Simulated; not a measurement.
# Sb4Ce4B4, PBE: a self-consistent calculation at fixed positions

Program: an electronic-structure code (development build), plane waves with its own PAW datasets. The cell is a known structure type with other elements put in, then strained and with its atoms displaced. It was generated, and needn't be a real material.

## Input

Lengths are in Å, energies in eV and positions fractional. Keys for the starting density, mixing and convergence are left out.

```yaml
crystal:
  lattice:
    - [17.272268, -0.01511, -0.03182]
    - [-0.003454, 3.952113, -0.002248]
    - [-0.007296, -0.002255, 3.973232]
  atoms:
    - { symbol: Sb, position: [0.491011, 0.786974, 0.243333] }
    - { symbol: Sb, position: [0.996059, 0.188367, 0.678766] }
    - { symbol: Sb, position: [0.022397, 0.737714, 0.302484] }
    - { symbol: Sb, position: [0.506075, 0.27067, 0.756478] }
    - { symbol: Ce, position: [0.369508, 0.182086, 0.166442] }
    - { symbol: Ce, position: [0.158349, 0.75817, 0.787536] }
    - { symbol: Ce, position: [0.858924, 0.146984, 0.180142] }
    - { symbol: Ce, position: [0.622152, 0.737409, 0.751081] }
    - { symbol: B, position: [0.193398, 0.210219, 0.309424] }
    - { symbol: B, position: [0.325444, 0.78942, 0.741816] }
    - { symbol: B, position: [0.673655, 0.206832, 0.188976] }
    - { symbol: B, position: [0.797185, 0.715617, 0.658543] }
kpoints:
  mp_grid: { grid: [1, 5, 5], shift: [0.5, 0.0, 0.0] }
magnetization:
  spin_polarized: false
scf:
  occupations: { method: fermi_dirac }
  lower_state_search: "off"
hamiltonian:
  pseudopotentials: { kind: paw }
  xc: pbe
basis:
  ecutwfc: 420
```

## Result

- Free energy: -52853.9923 eV per cell, -4404.4994 eV per atom (its zero depends on the PAW datasets)
- Energy extrapolated to zero smearing: -52853.6164 eV per cell
- Valence electrons: 120
- k-points at the start of the run: 13
- Spin: not polarised

Electrons near each atom are the smooth valence density's integral over a sphere (radii in Å: Sb 1.40, Ce 1.40, B 1.15). The spheres may overlap, only waves up to 11 Å⁻¹ are summed, and the values aren't ionic charges.

| Atom | Electrons |
|---|---|
| Sb 1 | 13.57 |
| Sb 2 | 13.53 |
| Sb 3 | 13.52 |
| Sb 4 | 13.56 |
| Ce 5 | 9.57 |
| Ce 6 | 9.35 |
| Ce 7 | 9.30 |
| Ce 8 | 9.53 |
| B 9 | 2.26 |
| B 10 | 2.33 |
| B 11 | 2.19 |
| B 12 | 2.18 |

Long-wave Fourier components of the smooth valence density, as its integral over the cell times exp(-iG·r), in electrons:

| h k l | d, Å | Re | Im |
|---|---|---|---|
| 1 0 0 | 17.272 | -3.57 | -3.10 |
| 2 0 0 | 8.636 | 40.5 | -2.27 |
| 3 0 0 | 5.757 | -3.91 | -1.47 |
| 4 0 0 | 4.318 | 16.6 | -2.93 |
| 0 0 1 | 3.973 | -0.56 | 0.92 |
| 0 1 0 | 3.952 | 12.1 | 2.62 |
| 1 0 -1 | 3.875 | -8.06 | 0.94 |
| 1 0 1 | 3.869 | -10.9 | -2.53 |
| 1 -1 0 | 3.854 | -0.18 | -0.78 |
| 1 1 0 | 3.851 | 5.98 | -0.02 |
| 2 0 -1 | 3.615 | -23.1 | 5.04 |
| 2 0 1 | 3.604 | 8.88 | 3.36 |
| 2 -1 0 | 3.596 | -15.6 | 7.45 |
| 2 1 0 | 3.591 | 20.6 | 5.56 |

This state isn't known to be the ground state.
